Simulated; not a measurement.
# V2Ti2O6, PBE +U: a self-consistent calculation at fixed positions

Program: an electronic-structure code (development build), plane waves with its own PAW datasets. The cell is a known structure type with other elements put in, at an estimated volume. It was generated, and needn't be a real material.

## Input

Lengths are in Å, energies in eV and positions fractional. Keys for the starting density, mixing and convergence are left out.

```yaml
crystal:
  lattice:
    - [2.5943178, 4.49348799, 0.0]
    - [-2.5943178, 4.49348799, 0.0]
    - [-2.5943178, 1.49782601, 4.55231183]
  atoms:
    - { symbol: V, position: [0.27616, 0.44768, 0.82848], spin: -2.0 }
    - { symbol: V, position: [0.77616, 0.44768, 0.32848], spin: -2.0 }
    - { symbol: Ti, position: [0.0, 0.0, 0.0], spin: 1.0 }
    - { symbol: Ti, position: [0.5, 0.0, 0.5], spin: 1.0 }
    - { symbol: O, position: [0.1235, 0.1558, 0.1902] }
    - { symbol: O, position: [0.7207, 0.9333, 0.1902] }
    - { symbol: O, position: [0.346, 0.5305, 0.1902] }
    - { symbol: O, position: [0.2207, 0.1558, 0.6902] }
    - { symbol: O, position: [0.846, 0.9333, 0.6902] }
    - { symbol: O, position: [0.6235, 0.5305, 0.6902] }
kpoints:
  mp_grid: { grid: [4, 5, 4], shift: [0.0, 0.0, 0.0] }
magnetization:
  spin_polarized: true
scf:
  occupations: { method: fermi_dirac }
hamiltonian:
  pseudopotentials: { kind: paw }
  xc: pbe
  hubbard:
    projectors: all-electron-ortho-atomic
    sites: [{ species: Ti, l: d, u_eff: 3.95 }]
basis:
  ecutwfc: 420
```

## Result

- Free energy: -14231.6119 eV per cell, -1423.1612 eV per atom (its zero depends on the PAW datasets)
- Energy extrapolated to zero smearing: -14231.5909 eV per cell
- Valence electrons: 86
- k-points at the start of the run: 42
- Spin: collinear
- Total spin moment of the cell: about -6.0 μB

Electrons near each atom are the smooth valence density's integral over a sphere (radii in Å: V 1.40, Ti 1.40, O 0.95). The spheres may overlap, only waves up to 11 Å⁻¹ are summed, and the values aren't ionic charges. The spin moments are the program's own, from other spheres that don't overlap.

| Atom | Electrons | Spin moment, μB |
|---|---|---|
| V 1 | 12.15 | -2.05 |
| V 2 | 12.15 | -2.05 |
| Ti 3 | 12.03 | -0.23 |
| Ti 4 | 12.03 | -0.23 |
| O 5 | 5.78 | 0.03 |
| O 6 | 5.78 | 0.03 |
| O 7 | 5.78 | 0.03 |
| O 8 | 5.78 | 0.03 |
| O 9 | 5.78 | 0.03 |
| O 10 | 5.78 | 0.03 |

Long-wave Fourier components of the smooth valence density, as its integral over the cell times exp(-iG·r), in electrons:

| h k l | d, Å | Re | Im |
|---|---|---|---|
| 0 1 0 | 3.754 | 3.50 | -8.46 |
| 1 0 -1 | 3.754 | 3.50 | -8.46 |
| 1 1 1 | 3.754 | 3.50 | 8.46 |
| 0 1 2 | 2.719 | 21.1 | -10.9 |
| 1 0 1 | 2.719 | 21.1 | -10.9 |
| 1 1 -1 | 2.719 | 21.1 | 10.9 |
| 1 2 1 | 2.594 | 16.7 | 0.00 |
| 1 -1 -1 | 2.594 | 16.7 | 0.00 |
| 2 1 0 | 2.594 | 16.7 | 0.00 |
| 0 0 2 | 2.276 | -11.8 | -3.58 |
| 1 2 0 | 2.254 | -14.9 | 5.90 |
| 1 -1 0 | 2.254 | 14.9 | 5.90 |
| 2 1 -1 | 2.254 | 14.9 | -5.90 |
| 1 2 2 | 2.254 | 14.9 | 5.90 |

This state isn't known to be the ground state.
